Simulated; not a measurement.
# Ta2O8Er2, r2SCAN: a self-consistent calculation at fixed positions

Program: an electronic-structure code (development build), plane waves with its own PAW datasets. The cell is a known structure type with other elements put in, at an estimated volume. It was generated, and needn't be a real material.

## Input

Lengths are in Å, energies in eV and positions fractional. Keys for the starting density, mixing and convergence are left out.

```yaml
crystal:
  lattice:
    - [5.282558, 0.0, 0.0]
    - [0.0, 5.430501, 0.0]
    - [-0.593804, 0.0, 5.062428]
  atoms:
    - { symbol: Ta, position: [0.25, 0.3086, 0.0] }
    - { symbol: Ta, position: [0.75, 0.6914, 0.0] }
    - { symbol: O, position: [0.4943, 0.4363, 0.2708] }
    - { symbol: O, position: [0.0057, 0.4363, 0.7292] }
    - { symbol: O, position: [0.5057, 0.5637, 0.7292] }
    - { symbol: O, position: [0.9943, 0.5637, 0.2708] }
    - { symbol: O, position: [0.1031, 0.0862, 0.2539] }
    - { symbol: O, position: [0.3969, 0.0862, 0.7461] }
    - { symbol: O, position: [0.8969, 0.9138, 0.7461] }
    - { symbol: O, position: [0.6031, 0.9138, 0.2539] }
    - { symbol: Er, position: [0.25, 0.7651, 0.5] }
    - { symbol: Er, position: [0.75, 0.2349, 0.5] }
kpoints:
  mp_grid: { grid: [4, 4, 4], shift: [0.5, 0.0, 0.0] }
magnetization:
  spin_polarized: false
scf:
  occupations: { method: fermi_dirac }
  lower_state_search: standard
hamiltonian:
  pseudopotentials: { kind: paw }
  xc: r2scan
basis:
  ecutwfc: 500
```

## Result

- Free energy: -48645.2984 eV per cell, -4053.7749 eV per atom (its zero depends on the PAW datasets)
- Energy extrapolated to zero smearing: -48644.9109 eV per cell
- Valence electrons: 118
- k-points at the start of the run: 24
- Spin: not polarised

Electrons near each atom are the smooth valence density's integral over a sphere (radii in Å: Ta 1.40, O 0.95, Er 1.40). The spheres may overlap, only waves up to 11 Å⁻¹ are summed, and the values aren't ionic charges.

| Atom | Electrons |
|---|---|
| Ta 1 | 11.65 |
| Ta 2 | 11.65 |
| O 3 | 5.88 |
| O 4 | 5.88 |
| O 5 | 5.88 |
| O 6 | 5.88 |
| O 7 | 5.72 |
| O 8 | 5.72 |
| O 9 | 5.72 |
| O 10 | 5.72 |
| Er 11 | 20.32 |
| Er 12 | 20.32 |

Long-wave Fourier components of the smooth valence density, as its integral over the cell times exp(-iG·r), in electrons:

| h k l | d, Å | Re | Im |
|---|---|---|---|
| 0 1 0 | 5.431 | -4.81 | 0.00 |
| 0 0 1 | 5.062 | -21.0 | 0.00 |
| 1 1 0 | 3.773 | 11.1 | 0.00 |
| 1 -1 0 | 3.773 | -11.1 | 0.00 |
| 0 1 1 | 3.703 | -6.61 | 0.00 |
| 0 1 -1 | 3.703 | -6.61 | 0.00 |
| 1 1 -1 | 3.155 | -41.7 | 0.00 |
| 1 -1 -1 | 3.155 | 41.7 | 0.00 |
| 1 1 1 | 2.911 | -40.1 | 0.00 |
| 1 -1 1 | 2.911 | 40.1 | 0.00 |
| 0 2 0 | 2.715 | -15.3 | 0.00 |
| 2 0 0 | 2.623 | -16.3 | 0.00 |
| 0 0 2 | 2.531 | 4.41 | 0.00 |
| 2 0 -1 | 2.449 | 26.8 | 0.00 |

This state isn't known to be the ground state.
